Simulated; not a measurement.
# Tb2Cr2O8, PBE: a self-consistent calculation at fixed positions

Program: an electronic-structure code (development build), plane waves with its own PAW datasets. The cell is disordered. It was generated, and needn't be a real material.

## Input

Lengths are in Å, energies in eV and positions fractional. Keys for the starting density, mixing and convergence are left out.

```yaml
crystal:
  lattice:
    - [5.725917, 0.44298, -0.338009]
    - [0.035816, 5.930563, -1.265526]
    - [-0.440725, -0.016219, 5.221046]
  atoms:
    - { symbol: Tb, position: [0.627805, 0.016117, 0.423678] }
    - { symbol: Tb, position: [0.232116, 0.032494, 0.85288] }
    - { symbol: Cr, position: [0.755384, 0.281757, 0.01178] }
    - { symbol: Cr, position: [0.181536, 0.562009, 0.970165] }
    - { symbol: O, position: [0.576778, 0.636066, 0.075008] }
    - { symbol: O, position: [0.028966, 0.89926, 0.215556] }
    - { symbol: O, position: [0.999487, 0.230895, 0.487942] }
    - { symbol: O, position: [0.160635, 0.542022, 0.522197] }
    - { symbol: O, position: [0.271801, 0.758186, 0.39421] }
    - { symbol: O, position: [0.221974, 0.274666, 0.319301] }
    - { symbol: O, position: [0.788672, 0.441118, 0.636594] }
    - { symbol: O, position: [0.669831, 0.828494, 0.85135] }
kpoints:
  mp_grid: { grid: [3, 3, 4], shift: [0.0, 0.5, 0.5] }
magnetization:
  spin_polarized: false
scf:
  occupations: { method: fermi_dirac }
  lower_state_search: "off"
hamiltonian:
  pseudopotentials: { kind: paw }
  xc: pbe
basis:
  ecutwfc: 420
```

## Result

- Free energy: -31150.9399 eV per cell, -2595.9117 eV per atom (its zero depends on the PAW datasets)
- Energy extrapolated to zero smearing: -31149.9633 eV per cell
- Valence electrons: 114
- k-points at the start of the run: 18
- Spin: not polarised

Electrons near each atom are the smooth valence density's integral over a sphere (radii in Å: Tb 1.40, Cr 1.40, O 0.95). The spheres may overlap, only waves up to 11 Å⁻¹ are summed, and the values aren't ionic charges.

| Atom | Electrons |
|---|---|
| Tb 1 | 16.72 |
| Tb 2 | 16.78 |
| Cr 3 | 12.73 |
| Cr 4 | 12.74 |
| O 5 | 5.37 |
| O 6 | 5.39 |
| O 7 | 5.40 |
| O 8 | 5.32 |
| O 9 | 5.38 |
| O 10 | 5.42 |
| O 11 | 5.31 |
| O 12 | 5.33 |

Long-wave Fourier components of the smooth valence density, as its integral over the cell times exp(-iG·r), in electrons:

| h k l | d, Å | Re | Im |
|---|---|---|---|
| 0 1 0 | 5.914 | 11.1 | -5.83 |
| 1 0 0 | 5.682 | 3.87 | -6.87 |
| 0 0 1 | 5.080 | 7.60 | -0.52 |
| 0 1 -1 | 4.305 | -10.1 | 4.16 |
| 1 1 0 | 4.238 | 0.55 | -3.67 |
| 1 0 -1 | 4.050 | -2.44 | -6.94 |
| 1 -1 0 | 3.970 | -19.9 | 9.99 |
| 1 1 -1 | 3.719 | -1.32 | -4.05 |
| 1 0 1 | 3.570 | 5.27 | -2.16 |
| 0 1 1 | 3.520 | -8.06 | 1.03 |
| 1 -1 1 | 3.202 | 16.4 | -12.0 |
| 1 -1 -1 | 3.059 | -3.80 | -11.4 |
| 0 2 0 | 2.957 | 12.5 | -4.97 |
| 1 1 1 | 2.929 | 25.2 | -12.1 |

This state isn't known to be the ground state.
